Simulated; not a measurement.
# Rh6Ce2Cl2, PBE +U: a self-consistent calculation at fixed positions

Program: an electronic-structure code (development build), plane waves with its own PAW datasets. The cell is a known structure type with other elements put in, at an estimated volume. It was generated, and needn't be a real material.

## Input

Lengths are in Å, energies in eV and positions fractional. Keys for the starting density, mixing and convergence are left out.

```yaml
crystal:
  lattice:
    - [4.46321447, 4.46321447, 0.0]
    - [0.0, 4.46321447, 4.46321447]
    - [4.46321447, 0.0, 4.46321447]
  atoms:
    - { symbol: Rh, position: [0.0, 0.5, 0.0], spin: 1.0 }
    - { symbol: Rh, position: [0.5, 0.0, 0.5], spin: 1.0 }
    - { symbol: Rh, position: [0.0, 0.0, 0.5], spin: 1.0 }
    - { symbol: Rh, position: [0.5, 0.5, 0.0], spin: 1.0 }
    - { symbol: Rh, position: [0.0, 0.5, 0.5], spin: 1.0 }
    - { symbol: Rh, position: [0.5, 0.0, 0.0], spin: 1.0 }
    - { symbol: Ce, position: [0.0, 0.0, 0.0], spin: 1.0 }
    - { symbol: Ce, position: [0.5, 0.5, 0.5], spin: 1.0 }
    - { symbol: Cl, position: [0.25, 0.25, 0.25] }
    - { symbol: Cl, position: [0.75, 0.75, 0.75] }
kpoints:
  mp_grid: { grid: [4, 4, 4], shift: [0.0, 0.0, 0.0] }
magnetization:
  spin_polarized: true
scf:
  occupations: { method: fermi_dirac }
  lower_state_search: "off"
hamiltonian:
  pseudopotentials: { kind: paw }
  xc: pbe
  hubbard:
    projectors: all-electron-ortho-atomic
    sites:
      - { l: d, u_eff: 2.63, site: 0 }
      - { l: d, u_eff: 2.63, site: 1 }
      - { l: d, u_eff: 2.63, site: 2 }
      - { l: d, u_eff: 2.63, site: 3 }
      - { l: d, u_eff: 2.63, site: 4 }
      - { l: d, u_eff: 2.63, site: 5 }
      - { l: f, u_eff: 4.21, site: 6 }
      - { l: f, u_eff: 4.21, site: 7 }
    double_counting: amf
total_charge: 1
basis:
  ecutwfc: 420
```

## Result

- Free energy: -53747.2277 eV per cell, -5374.7228 eV per atom (its zero depends on the PAW datasets)
- Energy extrapolated to zero smearing: -53747.1413 eV per cell
- Valence electrons: 139
- k-points at the start of the run: 36 (the crystal's symmetry wasn't imposed)
- Spin: collinear
- Total spin moment of the cell: about 2.0 μB

Electrons near each atom are the smooth valence density's integral over a sphere (radii in Å: Rh 1.40, Ce 1.40, Cl 1.28). The spheres may overlap, only waves up to 11 Å⁻¹ are summed, and the values aren't ionic charges. The spin moments are the program's own, from other spheres that don't overlap.

| Atom | Electrons | Spin moment, μB |
|---|---|---|
| Rh 1 | 16.39 | 0.00 |
| Rh 2 | 16.39 | 0.00 |
| Rh 3 | 16.39 | 0.00 |
| Rh 4 | 16.39 | 0.00 |
| Rh 5 | 16.39 | 0.00 |
| Rh 6 | 16.39 | 0.00 |
| Ce 7 | 9.27 | 0.96 |
| Ce 8 | 9.27 | 0.96 |
| Cl 9 | 7.05 | 0.00 |
| Cl 10 | 7.05 | 0.00 |

Long-wave Fourier components of the smooth valence density, as its integral over the cell times exp(-iG·r), in electrons:

| h k l | d, Å | Re | Im |
|---|---|---|---|
| 1 1 0 | 4.463 | -22.1 | 0.00 |
| 0 1 1 | 4.463 | -22.1 | 0.00 |
| 1 0 1 | 4.463 | -22.1 | 0.00 |
| 1 2 1 | 3.156 | -5.39 | 0.00 |
| 1 -1 0 | 3.156 | -5.40 | 0.00 |
| 0 1 -1 | 3.156 | -5.40 | 0.00 |
| 2 1 1 | 3.156 | -5.40 | 0.00 |
| 1 0 -1 | 3.156 | -5.39 | 0.00 |
| 1 1 2 | 3.156 | -5.40 | 0.00 |
| 0 2 0 | 2.577 | 57.3 | 0.00 |
| 2 2 2 | 2.577 | 57.3 | 0.00 |
| 0 0 2 | 2.577 | 57.3 | 0.00 |
| 2 0 0 | 2.577 | 57.3 | 0.00 |
| 2 2 0 | 2.232 | 55.6 | 0.00 |

This state isn't known to be the ground state. An open f shell has many self-consistent states, and a run often ends in a higher one.
